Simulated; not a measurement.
# Pd12Sn4, PBE: a self-consistent calculation at fixed positions

Program: an electronic-structure code (development build), plane waves with its own PAW datasets. The cell is disordered. It was generated, and needn't be a real material.

## Input

Lengths are in Å, energies in eV and positions fractional. Keys for the starting density, mixing and convergence are left out.

```yaml
crystal:
  lattice:
    - [5.810234, 0.986068, 1.003598]
    - [0.750714, 5.946267, -1.101451]
    - [-0.911908, 0.516876, 7.764045]
  atoms:
    - { symbol: Pd, position: [0.580755, 0.413717, 0.393551] }
    - { symbol: Pd, position: [0.931273, 0.679967, 0.962568] }
    - { symbol: Pd, position: [0.935741, 0.148263, 0.653714] }
    - { symbol: Pd, position: [0.625668, 0.756303, 0.242028] }
    - { symbol: Pd, position: [0.738863, 0.582617, 0.66654] }
    - { symbol: Pd, position: [0.461724, 0.150582, 0.148752] }
    - { symbol: Pd, position: [0.530887, 0.055265, 0.523317] }
    - { symbol: Pd, position: [0.960843, 0.967368, 0.233005] }
    - { symbol: Sn, position: [0.640203, 0.99514, 0.832768] }
    - { symbol: Sn, position: [0.281628, 0.585624, 0.158824] }
    - { symbol: Sn, position: [0.652051, 0.411928, 0.94385] }
    - { symbol: Sn, position: [0.163739, 0.360992, 0.453472] }
    - { symbol: Pd, position: [0.951594, 0.377649, 0.173016] }
    - { symbol: Pd, position: [0.242133, 0.800782, 0.473575] }
    - { symbol: Pd, position: [0.294018, 0.422132, 0.763949] }
    - { symbol: Pd, position: [0.191104, 0.089937, 0.909774] }
kpoints:
  mp_grid: { grid: [3, 3, 3], shift: [0.0, 0.5, 0.5] }
magnetization:
  spin_polarized: false
scf:
  occupations: { method: fermi_dirac }
  lower_state_search: "off"
hamiltonian:
  pseudopotentials: { kind: paw }
  xc: pbe
basis:
  ecutwfc: 420
```

## Result

- Free energy: -107769.9334 eV per cell, -6735.6208 eV per atom (its zero depends on the PAW datasets)
- Energy extrapolated to zero smearing: -107769.7850 eV per cell
- Valence electrons: 272
- k-points at the start of the run: 14
- Spin: not polarised

Electrons near each atom are the smooth valence density's integral over a sphere (radii in Å: Pd 1.40, Sn 1.40). The spheres may overlap, only waves up to 11 Å⁻¹ are summed, and the values aren't ionic charges.

| Atom | Electrons |
|---|---|
| Pd 1 | 17.54 |
| Pd 2 | 17.56 |
| Pd 3 | 17.43 |
| Pd 4 | 17.54 |
| Pd 5 | 17.39 |
| Pd 6 | 17.55 |
| Pd 7 | 17.43 |
| Pd 8 | 17.31 |
| Sn 9 | 12.62 |
| Sn 10 | 12.67 |
| Sn 11 | 12.67 |
| Sn 12 | 12.47 |
| Pd 13 | 17.64 |
| Pd 14 | 17.35 |
| Pd 15 | 17.35 |
| Pd 16 | 17.33 |

Long-wave Fourier components of the smooth valence density, as its integral over the cell times exp(-iG·r), in electrons:

| h k l | d, Å | Re | Im |
|---|---|---|---|
| 0 0 1 | 7.730 | 0.99 | -13.4 |
| 0 1 0 | 5.833 | -7.20 | -18.6 |
| 1 0 0 | 5.758 | -5.93 | 6.72 |
| 0 1 -1 | 5.034 | -16.9 | -0.16 |
| 1 0 1 | 4.858 | 14.9 | 10.4 |
| 1 1 0 | 4.768 | -11.3 | -0.54 |
| 1 0 -1 | 4.410 | 19.2 | -0.60 |
| 0 1 1 | 4.352 | 8.98 | 1.45 |
| 1 1 -1 | 4.132 | -21.1 | 15.4 |
| 1 1 1 | 3.988 | -17.8 | -0.76 |
| 0 0 2 | 3.865 | -10.2 | -7.25 |
| 1 -1 0 | 3.649 | 11.7 | -8.43 |
| 1 -1 1 | 3.521 | 12.0 | -8.38 |
| 0 1 -2 | 3.471 | 10.3 | 1.58 |

This state isn't known to be the ground state.
